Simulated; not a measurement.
# NaCuO2, r2SCANh: a self-consistent calculation at fixed positions

Program: an electronic-structure code (development build), plane waves with its own PAW datasets. The cell is a known structure type with other elements put in, at an estimated volume. It was generated, and needn't be a real material.

## Input

Lengths are in Å, energies in eV and positions fractional. Keys for the starting density, mixing and convergence are left out.

```yaml
crystal:
  lattice:
    - [1.406994, 2.436985, 0.0]
    - [-1.406994, 2.436985, 0.0]
    - [0.0, -1.624657, 5.193644]
  atoms:
    - { symbol: Na, position: [0.0, 0.0, 0.0] }
    - { symbol: Cu, position: [0.5, 0.5, 0.5], spin: 1.0 }
    - { symbol: O, position: [0.228, 0.228, 0.684] }
    - { symbol: O, position: [0.772, 0.772, 0.316] }
kpoints:
  mp_grid: { grid: [7, 7, 4], shift: [0, 0, 0] }
magnetization:
  spin_polarized: true
scf:
  occupations: { method: fermi_dirac }
hamiltonian:
  pseudopotentials: { kind: paw }
  xc: r2scanh
basis:
  ecutwfc: 500
```

## Result

- Free energy: -9254.3373 eV per cell, -2313.5843 eV per atom (its zero depends on the PAW datasets)
- Energy extrapolated to zero smearing: -9254.3373 eV per cell
- Valence electrons: 40
- k-points at the start of the run: 60
- Spin: collinear
- Total spin moment of the cell: about 2.0 μB

Electrons near each atom are the smooth valence density's integral over a sphere (radii in Å: Na 1.40, Cu 1.40, O 0.95). The spheres may overlap, only waves up to 11 Å⁻¹ are summed, and the values aren't ionic charges. The spin moments are the program's own, from other spheres that don't overlap.

| Atom | Electrons | Spin moment, μB |
|---|---|---|
| Na 1 | 8.66 | 0.01 |
| Cu 2 | 20.27 | 1.12 |
| O 3 | 5.83 | 0.42 |
| O 4 | 5.83 | 0.42 |

Long-wave Fourier components of the smooth valence density, as the integral over the cell of the density times exp(-iG·r), in electrons:

| h k l | d, Å | Re | Im |
|---|---|---|---|
| 0 0 1 | 5.194 | -13.6 | 0.00 |
| 0 0 2 | 2.597 | 14.0 | 0.00 |
| 0 1 0 | 2.408 | -5.76 | 0.00 |
| 1 0 0 | 2.408 | -5.76 | 0.00 |
| 1 1 -1 | 2.408 | -5.76 | 0.00 |
| 0 1 -1 | 2.326 | 11.4 | 0.00 |
| 1 0 -1 | 2.326 | 11.4 | 0.00 |
| 1 1 0 | 2.326 | 11.4 | 0.00 |
| 0 1 1 | 2.066 | 22.5 | 0.00 |
| 1 0 1 | 2.066 | 22.5 | 0.00 |
| 1 1 -2 | 2.066 | 22.5 | 0.00 |
| 0 1 -2 | 1.920 | -2.14 | 0.00 |
| 1 0 -2 | 1.920 | -2.14 | 0.00 |
| 1 1 1 | 1.920 | -2.14 | 0.00 |

This state isn't known to be the ground state.
